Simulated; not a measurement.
# Li3Sb2, r2SCAN with spin-orbit coupling: a self-consistent calculation at fixed positions

Program: an electronic-structure code (development build), plane waves with its own PAW datasets. The cell is a known structure type with other elements put in, at an estimated volume. It was generated, and needn't be a real material.

## Input

Lengths are in Å, energies in eV and positions fractional. Keys for the starting density, mixing and convergence are left out.

```yaml
crystal:
  lattice:
    - [2.368741, 4.102776, 0.0]
    - [-2.368741, 4.102776, 0.0]
    - [-2.368741, 1.367588, 5.024963]
  atoms:
    - { symbol: Li, position: [0.405, 0.19, 0.215] }
    - { symbol: Li, position: [0.595, 0.81, 0.785] }
    - { symbol: Li, position: [0.0, 0.0, 0.0] }
    - { symbol: Sb, position: [0.8013, 0.3974, 0.4039] }
    - { symbol: Sb, position: [0.1987, 0.6026, 0.5961] }
kpoints:
  mp_grid: { grid: [5, 5, 4], shift: [0.0, 0.0, 0.5] }
magnetization:
  noncollinear: true
  spin_orbit: true
scf:
  occupations: { method: cold, width: 0.1403 }
hamiltonian:
  pseudopotentials: { kind: paw_fr }
  xc: r2scan
basis:
  ecutwfc: 500
```

## Result

- Free energy: -13592.8464 eV per cell, -2718.5693 eV per atom (its zero depends on the PAW datasets)
- Energy extrapolated to zero smearing: -13592.8454 eV per cell
- Valence electrons: 39
- k-points at the start of the run: 30
- Spin: spinor wavefunctions, with every site's spin moment under 0.01 μB

Electrons near each atom are the smooth valence density's integral over a sphere (radii in Å: Li 1.40, Sb 1.40). The spheres may overlap, only waves up to 11 Å⁻¹ are summed, and the values aren't ionic charges.

| Atom | Electrons |
|---|---|
| Li 1 | 2.64 |
| Li 2 | 2.64 |
| Li 3 | 2.50 |
| Sb 4 | 13.20 |
| Sb 5 | 13.20 |

Long-wave Fourier components of the smooth valence density, as its integral over the cell times exp(-iG·r), in electrons:

| h k l | d, Å | Re | Im |
|---|---|---|---|
| 0 0 1 | 5.025 | -16.6 | 0.00 |
| 1 1 0 | 3.959 | 5.42 | 0.00 |
| 0 1 1 | 3.959 | 5.43 | 0.00 |
| 1 0 0 | 3.959 | 5.42 | 0.00 |
| 1 1 1 | 3.603 | -12.9 | 0.00 |
| 1 0 -1 | 3.603 | -12.9 | 0.00 |
| 0 1 0 | 3.603 | -12.9 | 0.00 |
| 0 1 2 | 2.776 | 3.75 | 0.00 |
| 1 0 1 | 2.776 | 3.75 | 0.00 |
| 1 1 -1 | 2.776 | 3.75 | 0.00 |
| 0 0 2 | 2.513 | 3.93 | 0.00 |
| 1 0 -2 | 2.429 | 19.2 | 0.00 |
| 1 1 2 | 2.429 | 19.2 | 0.00 |
| 0 1 -1 | 2.429 | 19.2 | 0.00 |

This state isn't known to be the ground state.
